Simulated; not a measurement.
# BaCaI4O8, r2SCAN: a self-consistent calculation at fixed positions

Program: an electronic-structure code (development build), plane waves with its own PAW datasets. The cell is a known structure type with other elements put in, then strained and with its atoms displaced. It was generated, and needn't be a real material.

## Input

Lengths are in Å, energies in eV and positions fractional. Keys for the starting density, mixing and convergence are left out.

```yaml
crystal:
  lattice:
    - [6.54351, 0.011769, 0.009543]
    - [-3.261563, 5.65306, -0.002946]
    - [0.013595, 0.003003, 9.306876]
  atoms:
    - { symbol: Ba, position: [0.977559, 0.994776, 0.995961] }
    - { symbol: Ca, position: [0.994983, 0.993339, 0.494851] }
    - { symbol: I, position: [0.338204, 0.665731, 0.219665] }
    - { symbol: I, position: [0.315721, 0.66404, 0.764336] }
    - { symbol: I, position: [0.656436, 0.314603, 0.761697] }
    - { symbol: I, position: [0.66482, 0.333687, 0.233913] }
    - { symbol: O, position: [0.330708, 0.677402, 0.002099] }
    - { symbol: O, position: [0.657925, 0.331699, 0.994436] }
    - { symbol: O, position: [0.33437, 0.012242, 0.314827] }
    - { symbol: O, position: [0.013365, 0.347901, 0.307059] }
    - { symbol: O, position: [0.665483, 0.670067, 0.303988] }
    - { symbol: O, position: [0.996375, 0.659807, 0.691472] }
    - { symbol: O, position: [0.675631, 0.996829, 0.696762] }
    - { symbol: O, position: [0.343873, 0.340189, 0.693697] }
kpoints:
  mp_grid: { grid: [3, 3, 2], shift: [0.5, 0.5, 0.5] }
magnetization:
  spin_polarized: false
scf:
  occupations: { method: fermi_dirac, width: 0.0112 }
  lower_state_search: "off"
hamiltonian:
  pseudopotentials: { kind: paw }
  xc: r2scan
basis:
  ecutwfc: 500
```

## Result

- Free energy: -42427.6773 eV per cell, -3030.5484 eV per atom (its zero depends on the PAW datasets)
- Energy extrapolated to zero smearing: -42427.6770 eV per cell
- Valence electrons: 136
- k-points at the start of the run: 9
- Spin: not polarised

Electrons near each atom are the smooth valence density's integral over a sphere (radii in Å: Ba 1.40, Ca 1.40, I 1.40, O 0.95). The spheres may overlap, only waves up to 11 Å⁻¹ are summed, and the values aren't ionic charges.

| Atom | Electrons |
|---|---|
| Ba 1 | 7.20 |
| Ca 2 | 8.14 |
| I 3 | 14.96 |
| I 4 | 14.91 |
| I 5 | 14.90 |
| I 6 | 14.86 |
| O 7 | 5.56 |
| O 8 | 5.49 |
| O 9 | 5.45 |
| O 10 | 5.46 |
| O 11 | 5.48 |
| O 12 | 5.48 |
| O 13 | 5.48 |
| O 14 | 5.47 |

Long-wave Fourier components of the smooth valence density, as its integral over the cell times exp(-iG·r), in electrons:

| h k l | d, Å | Re | Im |
|---|---|---|---|
| 0 0 1 | 9.307 | 5.79 | 0.40 |
| 1 0 0 | 5.674 | -19.6 | -0.10 |
| 0 1 0 | 5.659 | -18.4 | -0.20 |
| 1 -1 0 | 5.656 | -20.1 | 0.19 |
| 1 0 1 | 4.851 | -9.67 | 0.34 |
| 1 0 -1 | 4.838 | -10.5 | -1.23 |
| 1 -1 1 | 4.838 | -9.76 | -0.69 |
| 0 1 1 | 4.837 | -8.59 | 2.35 |
| 0 1 -1 | 4.834 | -10.0 | 0.07 |
| 1 -1 -1 | 4.829 | -10.4 | 4.55 |
| 0 0 2 | 4.653 | -51.5 | -1.81 |
| 1 0 2 | 3.603 | 26.8 | 2.35 |
| 1 -1 2 | 3.597 | 29.9 | 1.46 |
| 0 1 2 | 3.595 | 29.9 | 4.49 |

This state isn't known to be the ground state.
